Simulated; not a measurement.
# S2Au3Cs, PBE: a self-consistent calculation at fixed positions

Program: an electronic-structure code (development build), plane waves with its own PAW datasets. The cell is a slab in vacuum. It was generated, and needn't be a real material.

## Input

Lengths are in Å, energies in eV and positions fractional. Keys for the starting density, mixing and convergence are left out.

```yaml
crystal:
  lattice:
    - [6.420014, 0.0, 0.0]
    - [-0.016675, -5.198399, 0.0]
    - [0.0, 0.0, 14.073115]
  atoms:
    - { symbol: S, position: [0.277062, 0.315094, 0.283117] }
    - { symbol: S, position: [0.289078, 0.728063, 0.055446] }
    - { symbol: Au, position: [0.284326, 0.00578, 0.171128] }
    - { symbol: Au, position: [0.551346, 0.012466, 0.348024] }
    - { symbol: Au, position: [0.018249, 0.057336, 0.351511] }
    - { symbol: Cs, position: [0.767939, 0.533578, 0.158125] }
kpoints:
  mp_grid: { grid: [3, 4, 1], shift: [0.5, 0.5, 0.0] }
magnetization:
  spin_polarized: false
scf:
  occupations: { method: fermi_dirac }
  lower_state_search: "off"
hamiltonian:
  pseudopotentials: { kind: paw }
  xc: pbe
basis:
  ecutwfc: 420
```

## Result

- Free energy: -46921.9050 eV per cell, -7820.3175 eV per atom (its zero depends on the PAW datasets)
- Energy extrapolated to zero smearing: -46921.7803 eV per cell
- Valence electrons: 78
- k-points at the start of the run: 6
- Spin: not polarised

Electrons near each atom are the smooth valence density's integral over a sphere (radii in Å: S 1.32, Au 1.40, Cs 1.40). The spheres may overlap, only waves up to 11 Å⁻¹ are summed, and the values aren't ionic charges.

| Atom | Electrons |
|---|---|
| S 1 | 5.40 |
| S 2 | 5.29 |
| Au 3 | 18.06 |
| Au 4 | 17.65 |
| Au 5 | 17.71 |
| Cs 6 | 6.68 |

Long-wave Fourier components of the smooth valence density, as the integral over the cell of the density times exp(-iG·r), in electrons:

| h k l | d, Å | Re | Im |
|---|---|---|---|
| 0 0 1 | 14.073 | -4.09 | -61.0 |
| 0 0 2 | 7.037 | -23.8 | 10.7 |
| 1 0 0 | 6.420 | -4.22 | -16.3 |
| 1 0 1 | 5.841 | -15.3 | -6.43 |
| 1 0 -1 | 5.841 | 9.35 | -13.1 |
| 0 1 0 | 5.198 | 38.6 | -5.78 |
| 0 1 1 | 4.876 | -20.8 | -22.2 |
| 0 1 -1 | 4.876 | -6.17 | 41.1 |
| 1 0 2 | 4.743 | -9.83 | 8.89 |
| 1 0 -2 | 4.743 | 13.4 | 1.98 |
| 0 0 3 | 4.691 | 13.2 | -9.19 |
| 0 1 2 | 4.181 | -3.43 | 26.8 |
| 0 1 -2 | 4.181 | -24.5 | -10.8 |
| 1 -1 0 | 4.046 | -2.08 | -9.42 |

This state isn't known to be the ground state.
